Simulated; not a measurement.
# PBi, r2SCAN: a self-consistent calculation at fixed positions

Program: an electronic-structure code (development build), plane waves with its own PAW datasets. The cell is a known structure type with other elements put in, then strained and with its atoms displaced. It was generated, and needn't be a real material.

## Input

Lengths are in Å, energies in eV and positions fractional. Keys for the starting density, mixing and convergence are left out.

```yaml
crystal:
  lattice:
    - [0.008842, 2.981937, 2.992039]
    - [2.985907, 0.007512, 2.993369]
    - [2.972029, 2.969389, 0.02139]
  atoms:
    - { symbol: P, position: [0.506821, 0.486591, 0.513529] }
    - { symbol: Bi, position: [0.98179, 0.010634, 0.00633] }
kpoints:
  mp_grid: { grid: [5, 5, 5], shift: [0.0, 0.5, 0.5] }
magnetization:
  spin_polarized: false
scf:
  occupations: { method: fermi_dirac }
  lower_state_search: "off"
hamiltonian:
  pseudopotentials: { kind: paw }
  xc: r2scan
basis:
  ecutwfc: 500
```

## Result

- Free energy: -13169.9331 eV per cell, -6584.9665 eV per atom (its zero depends on the PAW datasets)
- Energy extrapolated to zero smearing: -13169.9307 eV per cell
- Valence electrons: 20
- k-points at the start of the run: 63
- Spin: not polarised

Electrons near each atom are the smooth valence density's integral over a sphere (radii in Å: P 1.39, Bi 1.40). The spheres may overlap, only waves up to 11 Å⁻¹ are summed, and the values aren't ionic charges.

| Atom | Electrons |
|---|---|
| P 1 | 4.30 |
| Bi 2 | 12.65 |

Long-wave Fourier components of the smooth valence density, as its integral over the cell times exp(-iG·r), in electrons:

| h k l | d, Å | Re | Im |
|---|---|---|---|
| 1 1 1 | 3.451 | 6.65 | 0.18 |
| 0 1 0 | 3.439 | 6.62 | -0.80 |
| 1 0 0 | 3.437 | 6.58 | 1.12 |
| 0 0 1 | 3.418 | 6.61 | -0.15 |
| 1 1 0 | 2.982 | 9.52 | 0.44 |
| 0 1 1 | 2.974 | 9.47 | -0.82 |
| 1 0 1 | 2.972 | 9.47 | 0.34 |
| 1 2 1 | 2.114 | 5.28 | -0.27 |
| 2 1 1 | 2.112 | 5.24 | 0.54 |
| 1 -1 0 | 2.104 | 5.15 | 0.81 |
| 1 1 2 | 2.100 | 5.21 | -0.21 |
| 1 0 -1 | 2.098 | 5.14 | 0.75 |
| 0 1 -1 | 2.098 | 5.20 | -0.05 |
| 2 2 1 | 1.804 | 3.58 | 0.20 |

This state isn't known to be the ground state.
